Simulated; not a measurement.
# Rh4Ge4Lu4, a composed functional: a self-consistent calculation at fixed positions

Program: an electronic-structure code (development build), plane waves with its own PAW datasets. The cell is a known structure type with other elements put in, then strained and with its atoms displaced. It was generated, and needn't be a real material.

## Input

Lengths are in Å, energies in eV and positions fractional. Keys for the starting density, mixing and convergence are left out.

```yaml
crystal:
  lattice:
    - [6.875125, -0.117441, -0.028706]
    - [-0.072796, 4.404236, -0.060775]
    - [-0.030519, -0.10424, 7.216675]
  atoms:
    - { symbol: Rh, position: [0.142408, 0.266889, 0.536257] }
    - { symbol: Rh, position: [0.334662, 0.757367, 0.056362] }
    - { symbol: Rh, position: [0.655504, 0.234952, 0.936749] }
    - { symbol: Rh, position: [0.826809, 0.77975, 0.442046] }
    - { symbol: Ge, position: [0.798429, 0.255143, 0.599211] }
    - { symbol: Ge, position: [0.701244, 0.777313, 0.133111] }
    - { symbol: Ge, position: [0.300882, 0.229936, 0.87554] }
    - { symbol: Ge, position: [0.229862, 0.766759, 0.383402] }
    - { symbol: Lu, position: [0.497567, 0.218446, 0.307664] }
    - { symbol: Lu, position: [0.009126, 0.71032, 0.801205] }
    - { symbol: Lu, position: [0.974332, 0.255037, 0.168513] }
    - { symbol: Lu, position: [0.503563, 0.740366, 0.70893] }
kpoints:
  mp_grid: { grid: [3, 4, 3], shift: [0.0, 0.5, 0.5] }
magnetization:
  spin_polarized: false
scf:
  occupations: { method: fermi_dirac }
  lower_state_search: "off"
hamiltonian:
  pseudopotentials: { kind: paw }
  xc: { exchange: { slater: 0.64, pbe: 0.36 }, correlation: pbesol }
basis:
  ecutwfc: 420
```

## Result

- Free energy: -100280.0450 eV per cell, -8356.6704 eV per atom (its zero depends on the PAW datasets)
- Energy extrapolated to zero smearing: -100279.9511 eV per cell
- Valence electrons: 224
- k-points at the start of the run: 18
- Spin: not polarised

Electrons near each atom are the smooth valence density's integral over a sphere (radii in Å: Rh 1.40, Ge 1.40, Lu 1.40). The spheres may overlap, only waves up to 11 Å⁻¹ are summed, and the values aren't ionic charges.

| Atom | Electrons |
|---|---|
| Rh 1 | 16.40 |
| Rh 2 | 16.44 |
| Rh 3 | 16.42 |
| Rh 4 | 16.42 |
| Ge 5 | 13.34 |
| Ge 6 | 13.31 |
| Ge 7 | 13.23 |
| Ge 8 | 13.19 |
| Lu 9 | 23.03 |
| Lu 10 | 22.94 |
| Lu 11 | 22.98 |
| Lu 12 | 22.98 |

Long-wave Fourier components of the smooth valence density, as the integral over the cell of the density times exp(-iG·r), in electrons:

| h k l | d, Å | Re | Im |
|---|---|---|---|
| 0 0 1 | 7.214 | 1.50 | -0.49 |
| 1 0 0 | 6.872 | -2.43 | 3.22 |
| 1 0 -1 | 4.999 | -11.6 | -2.54 |
| 1 0 1 | 4.953 | -4.68 | 0.21 |
| 0 1 0 | 4.401 | 4.39 | -0.51 |
| 0 1 -1 | 3.805 | 24.9 | 10.5 |
| 1 -1 0 | 3.764 | -14.3 | 6.64 |
| 0 1 1 | 3.710 | -25.6 | -11.5 |
| 1 1 0 | 3.651 | -5.02 | -1.20 |
| 0 0 2 | 3.607 | -14.1 | 2.49 |
| 2 0 0 | 3.436 | 17.7 | 4.57 |
| 1 -1 1 | 3.364 | -10.1 | 0.18 |
| 1 -1 -1 | 3.311 | -14.2 | -0.94 |
| 1 1 -1 | 3.295 | 7.11 | -0.86 |

This state isn't known to be the ground state.
